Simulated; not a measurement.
# Ni2Hg2Zn, r2SCAN: a self-consistent calculation at fixed positions

Program: an electronic-structure code (development build), plane waves with its own PAW datasets. The cell is a crystal's, with a point defect. It was generated, and needn't be a real material.

## Input

Lengths are in Å, energies in eV and positions fractional. Keys for the starting density, mixing and convergence are left out.

```yaml
crystal:
  lattice:
    - [2.049276, 3.690974, -0.009154]
    - [-1.974818, 3.647986, 0.046341]
    - [-0.072398, 0.028009, 5.459486]
  atoms:
    - { symbol: Ni, position: [0.012244, 0.966673, 0.997468] }
    - { symbol: Ni, position: [0.002182, 0.969306, 0.50081] }
    - { symbol: Hg, position: [0.338038, 0.337511, 0.247479] }
    - { symbol: Hg, position: [0.674623, 0.654668, 0.770205] }
    - { symbol: Zn, position: [0.305193, 0.335095, 0.717145] }
kpoints:
  mp_grid: { grid: [5, 5, 4], shift: [0.0, 0.0, 0.5] }
magnetization:
  spin_polarized: false
scf:
  occupations: { method: fermi_dirac, width: 0.0305 }
  lower_state_search: "off"
hamiltonian:
  pseudopotentials: { kind: paw }
  xc: r2scan
basis:
  ecutwfc: 500
```

## Result

- Free energy: -42670.0358 eV per cell, -8534.0072 eV per atom (its zero depends on the PAW datasets)
- Energy extrapolated to zero smearing: -42670.0297 eV per cell
- Valence electrons: 88
- k-points at the start of the run: 50
- Spin: not polarised

Electrons near each atom are the smooth valence density's integral over a sphere (radii in Å: Ni 1.38, Hg 1.40, Zn 1.40). The spheres may overlap, only waves up to 11 Å⁻¹ are summed, and the values aren't ionic charges.

| Atom | Electrons |
|---|---|
| Ni 1 | 17.54 |
| Ni 2 | 17.54 |
| Hg 3 | 18.72 |
| Hg 4 | 18.96 |
| Zn 5 | 11.90 |

Long-wave Fourier components of the smooth valence density, as its integral over the cell times exp(-iG·r), in electrons:

| h k l | d, Å | Re | Im |
|---|---|---|---|
| 0 0 1 | 5.458 | 0.26 | 10.5 |
| 1 1 0 | 3.669 | 10.0 | 12.0 |
| 1 0 0 | 3.559 | 12.3 | -9.41 |
| 0 1 0 | 3.496 | 8.71 | -2.33 |
| 1 1 1 | 3.060 | 16.2 | -8.53 |
| 1 1 -1 | 3.030 | -15.4 | 2.06 |
| 1 0 -1 | 3.007 | 13.6 | 3.57 |
| 0 1 1 | 2.983 | -13.9 | -1.49 |
| 1 0 1 | 2.956 | -13.9 | 0.45 |
| 0 1 -1 | 2.906 | 13.2 | 7.03 |
| 0 0 2 | 2.729 | -3.99 | -0.41 |
| 1 1 2 | 2.201 | 38.8 | -0.64 |
| 1 0 -2 | 2.186 | 37.9 | 4.46 |
| 0 1 2 | 2.182 | 30.2 | 10.9 |

This state isn't known to be the ground state.
